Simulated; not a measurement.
# CaLa2NiO5, LDA with spin-orbit coupling: a self-consistent calculation at fixed positions

Program: an electronic-structure code (development build), plane waves with its own PAW datasets. The cell is a known structure type with other elements put in, at an estimated volume. It was generated, and needn't be a real material.

## Input

Lengths are in Å, energies in eV and positions fractional. Keys for the starting density, mixing and convergence are left out.

```yaml
crystal:
  lattice:
    - [0.0, 5.883475, 0.0]
    - [3.797678, 0.0, 0.0]
    - [1.898839, 2.941738, -5.776855]
  atoms:
    - { symbol: Ca, position: [0.0, 0.0, 0.0] }
    - { symbol: La, position: [0.7023, 0.2023, 0.5954] }
    - { symbol: La, position: [0.2977, 0.7977, 0.4046] }
    - { symbol: Ni, position: [0.5, 0.5, 0.0] }
    - { symbol: O, position: [0.112, 0.356, 0.288] }
    - { symbol: O, position: [0.6, 0.356, 0.288] }
    - { symbol: O, position: [0.888, 0.644, 0.712] }
    - { symbol: O, position: [0.4, 0.644, 0.712] }
    - { symbol: O, position: [0.5, 0.0, 0.0] }
kpoints:
  mp_grid: { grid: [4, 5, 3], shift: [0.5, 0.5, 0.0] }
magnetization:
  noncollinear: true
  spin_orbit: true
scf:
  occupations: { method: fermi_dirac }
hamiltonian:
  pseudopotentials: { kind: paw_fr }
  xc: lda
total_charge: -2
basis:
  ecutwfc: 420
```

## Result

- Free energy: -22470.3778 eV per cell, -2496.7086 eV per atom (its zero depends on the PAW datasets)
- Energy extrapolated to zero smearing: -22470.2817 eV per cell
- Valence electrons: 82
- k-points at the start of the run: 30
- Spin: spinor wavefunctions, with every site's spin moment under 0.01 μB

Electrons near each atom are the smooth valence density's integral over a sphere (radii in Å: Ca 1.40, La 1.40, Ni 1.38, O 0.95). The spheres may overlap, only waves up to 11 Å⁻¹ are summed, and the values aren't ionic charges.

| Atom | Electrons |
|---|---|
| Ca 1 | 8.47 |
| La 2 | 8.63 |
| La 3 | 8.63 |
| Ni 4 | 18.29 |
| O 5 | 5.68 |
| O 6 | 5.68 |
| O 7 | 5.68 |
| O 8 | 5.68 |
| O 9 | 5.79 |

Long-wave Fourier components of the smooth valence density, as its integral over the cell times exp(-iG·r), in electrons:

| h k l | d, Å | Re | Im |
|---|---|---|---|
| 0 0 1 | 5.777 | 11.5 | 0.00 |
| 1 0 0 | 5.243 | -19.0 | 0.00 |
| 1 0 1 | 5.243 | -19.0 | 0.00 |
| 0 1 0 | 3.608 | -12.5 | 0.00 |
| 0 1 1 | 3.608 | -12.5 | 0.00 |
| 1 0 2 | 3.222 | -5.07 | 0.00 |
| 1 0 -1 | 3.222 | -5.07 | 0.00 |
| 1 1 1 | 3.191 | 6.84 | 0.00 |
| 1 -1 0 | 3.191 | 6.84 | 0.00 |
| 2 0 1 | 2.942 | 13.7 | 0.00 |
| 0 0 2 | 2.888 | 10.3 | 0.00 |
| 1 1 2 | 2.793 | 20.0 | 0.00 |
| 1 -1 1 | 2.793 | 20.0 | 0.00 |
| 1 1 0 | 2.793 | 20.0 | 0.00 |

A later search on this cell and these settings reached a state 2.2 meV per atom lower, so the state above isn't the ground state.
